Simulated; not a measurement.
# Sb4In3Pb, r2SCAN: a self-consistent calculation at fixed positions

Program: an electronic-structure code (development build), plane waves with its own PAW datasets. The cell is a crystal's, with a point defect. It was generated, and needn't be a real material.

## Input

Lengths are in Å, energies in eV and positions fractional. Keys for the starting density, mixing and convergence are left out.

```yaml
crystal:
  lattice:
    - [5.77067, 0.167694, 0.166416]
    - [0.24651, 5.450105, 3.225244]
    - [0.178478, 0.109152, 6.259589]
  atoms:
    - { symbol: Sb, position: [0.026627, 0.534559, 0.309522] }
    - { symbol: Sb, position: [0.021743, 0.571042, 0.786193] }
    - { symbol: Sb, position: [0.465058, 0.042136, 0.394636] }
    - { symbol: Sb, position: [0.537828, 0.985854, 0.9305] }
    - { symbol: In, position: [0.984246, 0.959509, 0.992937] }
    - { symbol: In, position: [0.918083, 0.046962, 0.451923] }
    - { symbol: In, position: [0.483559, 0.486681, 0.225922] }
    - { symbol: Pb, position: [0.483131, 0.487526, 0.793587] }
kpoints:
  mp_grid: { grid: [3, 4, 4], shift: [0.5, 0.5, 0.0] }
magnetization:
  spin_polarized: false
scf:
  occupations: { method: methfessel_paxton, width: 0.0189 }
  lower_state_search: "off"
hamiltonian:
  pseudopotentials: { kind: paw }
  xc: r2scan
basis:
  ecutwfc: 500
```

## Result

- Free energy: -54747.4409 eV per cell, -6843.4301 eV per atom (its zero depends on the PAW datasets)
- Energy extrapolated to zero smearing: -54747.4408 eV per cell
- Valence electrons: 113
- k-points at the start of the run: 24
- Spin: not polarised

Electrons near each atom are the smooth valence density's integral over a sphere (radii in Å: Sb 1.40, In 1.40, Pb 1.40). The spheres may overlap, only waves up to 11 Å⁻¹ are summed, and the values aren't ionic charges.

| Atom | Electrons |
|---|---|
| Sb 1 | 13.41 |
| Sb 2 | 13.24 |
| Sb 3 | 13.35 |
| Sb 4 | 13.27 |
| In 5 | 11.76 |
| In 6 | 11.63 |
| In 7 | 11.83 |
| Pb 8 | 12.25 |

Long-wave Fourier components of the smooth valence density, as its integral over the cell times exp(-iG·r), in electrons:

| h k l | d, Å | Re | Im |
|---|---|---|---|
| 1 0 0 | 5.757 | -1.55 | 0.49 |
| 0 1 1 | 5.484 | -6.68 | 4.50 |
| 0 1 0 | 5.386 | -0.25 | 3.68 |
| 0 0 1 | 5.331 | 4.78 | -4.32 |
| 1 1 1 | 4.135 | 2.60 | 3.39 |
| 1 1 0 | 4.049 | -4.42 | 21.0 |
| 1 0 1 | 3.950 | -6.50 | 1.19 |
| 1 0 -1 | 3.874 | -3.61 | 0.07 |
| 1 -1 0 | 3.826 | -6.53 | 0.29 |
| 1 -1 -1 | 3.825 | 6.58 | -1.18 |
| 0 2 1 | 3.158 | 2.56 | 8.48 |
| 0 1 2 | 3.125 | 49.7 | 5.25 |
| 0 1 -1 | 3.071 | 4.39 | 9.51 |
| 2 0 0 | 2.878 | 56.7 | 5.25 |

This state isn't known to be the ground state.
